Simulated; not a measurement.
# NaClO4F, PBE: a self-consistent calculation at fixed positions

Program: an electronic-structure code (development build), plane waves with its own PAW datasets. The cell is a crystal's, with a point defect. It was generated, and needn't be a real material.

## Input

Lengths are in Å, energies in eV and positions fractional. Keys for the starting density, mixing and convergence are left out.

```yaml
crystal:
  lattice:
    - [-0.089778, 3.529516, 3.393507]
    - [3.814982, -0.226181, 3.52991]
    - [3.759787, 3.610723, -0.170985]
  atoms:
    - { symbol: Na, position: [0.503492, 0.50637, 0.500903] }
    - { symbol: Cl, position: [0.995095, 0.022898, 0.983092] }
    - { symbol: O, position: [0.138108, 0.110043, 0.135273] }
    - { symbol: O, position: [0.619869, 0.127736, 0.111884] }
    - { symbol: O, position: [0.126289, 0.137323, 0.613128] }
    - { symbol: O, position: [0.131924, 0.604009, 0.13621] }
    - { symbol: F, position: [0.810264, 0.537337, 0.834723] }
kpoints:
  mp_grid: { grid: [4, 4, 4], shift: [0.5, 0.5, 0.0] }
magnetization:
  spin_polarized: false
scf:
  occupations: { method: fermi_dirac, width: 0.0384 }
  lower_state_search: "off"
hamiltonian:
  pseudopotentials: { kind: paw }
  xc: pbe
total_charge: -1
basis:
  ecutwfc: 420
```

## Result

- Free energy: -5629.1352 eV per cell, -804.1622 eV per atom (its zero depends on the PAW datasets)
- Energy extrapolated to zero smearing: -5629.1352 eV per cell
- Valence electrons: 48
- k-points at the start of the run: 32
- Spin: not polarised

Electrons near each atom are the smooth valence density's integral over a sphere (radii in Å: Na 1.40, Cl 1.28, O 0.95, F 0.96). The spheres may overlap, only waves up to 11 Å⁻¹ are summed, and the values aren't ionic charges.

| Atom | Electrons |
|---|---|
| Na 1 | 8.09 |
| Cl 2 | 8.16 |
| O 3 | 5.72 |
| O 4 | 5.71 |
| O 5 | 5.67 |
| O 6 | 5.45 |
| F 7 | 6.70 |

Long-wave Fourier components of the smooth valence density, as its integral over the cell times exp(-iG·r), in electrons:

| h k l | d, Å | Re | Im |
|---|---|---|---|
| 0 1 0 | 4.414 | -2.37 | -6.53 |
| 0 0 1 | 4.333 | 7.28 | -1.76 |
| 1 0 0 | 4.188 | 6.14 | -1.64 |
| 1 1 1 | 4.059 | 6.28 | 2.44 |
| 0 1 1 | 3.830 | 7.12 | -4.93 |
| 1 0 1 | 3.671 | 5.04 | 5.16 |
| 1 1 0 | 3.538 | 6.39 | -5.76 |
| 1 -1 0 | 2.704 | 7.99 | -4.58 |
| 0 1 -1 | 2.663 | 7.14 | 4.19 |
| 1 0 -1 | 2.614 | 13.5 | 1.05 |
| 1 1 2 | 2.600 | 13.4 | -0.02 |
| 1 2 1 | 2.583 | 7.51 | 3.22 |
| 2 1 1 | 2.445 | 12.8 | -0.42 |
| 0 2 1 | 2.320 | -3.94 | -3.54 |

This state isn't known to be the ground state.
